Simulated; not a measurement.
# P2I4, r2SCAN: a self-consistent calculation at fixed positions

Program: an electronic-structure code (development build), plane waves with its own PAW datasets. The cell is strained, with displaced atoms. It was generated, and needn't be a real material.

## Input

Lengths are in Å, energies in eV and positions fractional. Keys for the starting density, mixing and convergence are left out.

```yaml
crystal:
  lattice:
    - [4.541133, 0.106802, 0.055498]
    - [1.192111, 6.955887, 0.025678]
    - [2.18858, 0.954887, 7.19374]
  atoms:
    - { symbol: P, position: [0.643846, 0.120806, 0.977488] }
    - { symbol: P, position: [0.367966, 0.865234, 0.058394] }
    - { symbol: I, position: [0.489536, 0.241397, 0.626034] }
    - { symbol: I, position: [0.54441, 0.773913, 0.327253] }
    - { symbol: I, position: [0.186997, 0.311103, 0.191895] }
    - { symbol: I, position: [0.833982, 0.670667, 0.819813] }
kpoints:
  mp_grid: { grid: [4, 3, 3], shift: [0.5, 0.5, 0.5] }
magnetization:
  spin_polarized: false
scf:
  occupations: { method: fermi_dirac }
  lower_state_search: "off"
hamiltonian:
  pseudopotentials: { kind: paw }
  xc: r2scan
basis:
  ecutwfc: 500
```

## Result

- Free energy: -31630.1572 eV per cell, -5271.6929 eV per atom (its zero depends on the PAW datasets)
- Energy extrapolated to zero smearing: -31630.1570 eV per cell
- Valence electrons: 78
- k-points at the start of the run: 18
- Spin: not polarised

Electrons near each atom are the smooth valence density's integral over a sphere (radii in Å: P 1.39, I 1.40). The spheres may overlap, only waves up to 11 Å⁻¹ are summed, and the values aren't ionic charges.

| Atom | Electrons |
|---|---|
| P 1 | 4.18 |
| P 2 | 4.43 |
| I 3 | 14.98 |
| I 4 | 15.13 |
| I 5 | 15.05 |
| I 6 | 15.02 |

Long-wave Fourier components of the smooth valence density, as its integral over the cell times exp(-iG·r), in electrons:

| h k l | d, Å | Re | Im |
|---|---|---|---|
| 0 0 1 | 7.165 | 1.90 | -3.84 |
| 0 1 0 | 6.870 | -4.24 | -0.69 |
| 0 1 1 | 5.305 | -1.52 | 1.14 |
| 0 1 -1 | 4.673 | -2.01 | 6.73 |
| 1 0 0 | 4.281 | -17.4 | 2.05 |
| 1 0 1 | 4.231 | -2.65 | 3.10 |
| 1 1 1 | 4.021 | -26.2 | 0.61 |
| 1 1 0 | 3.902 | -30.3 | 1.23 |
| 0 0 2 | 3.583 | -18.7 | -1.85 |
| 0 2 0 | 3.435 | -36.1 | 0.48 |
| 1 -1 0 | 3.414 | 11.2 | -1.48 |
| 0 1 2 | 3.355 | -24.9 | -5.88 |
| 1 0 -1 | 3.293 | 29.4 | -3.21 |
| 1 -1 1 | 3.293 | 33.4 | -1.10 |

This state isn't known to be the ground state.
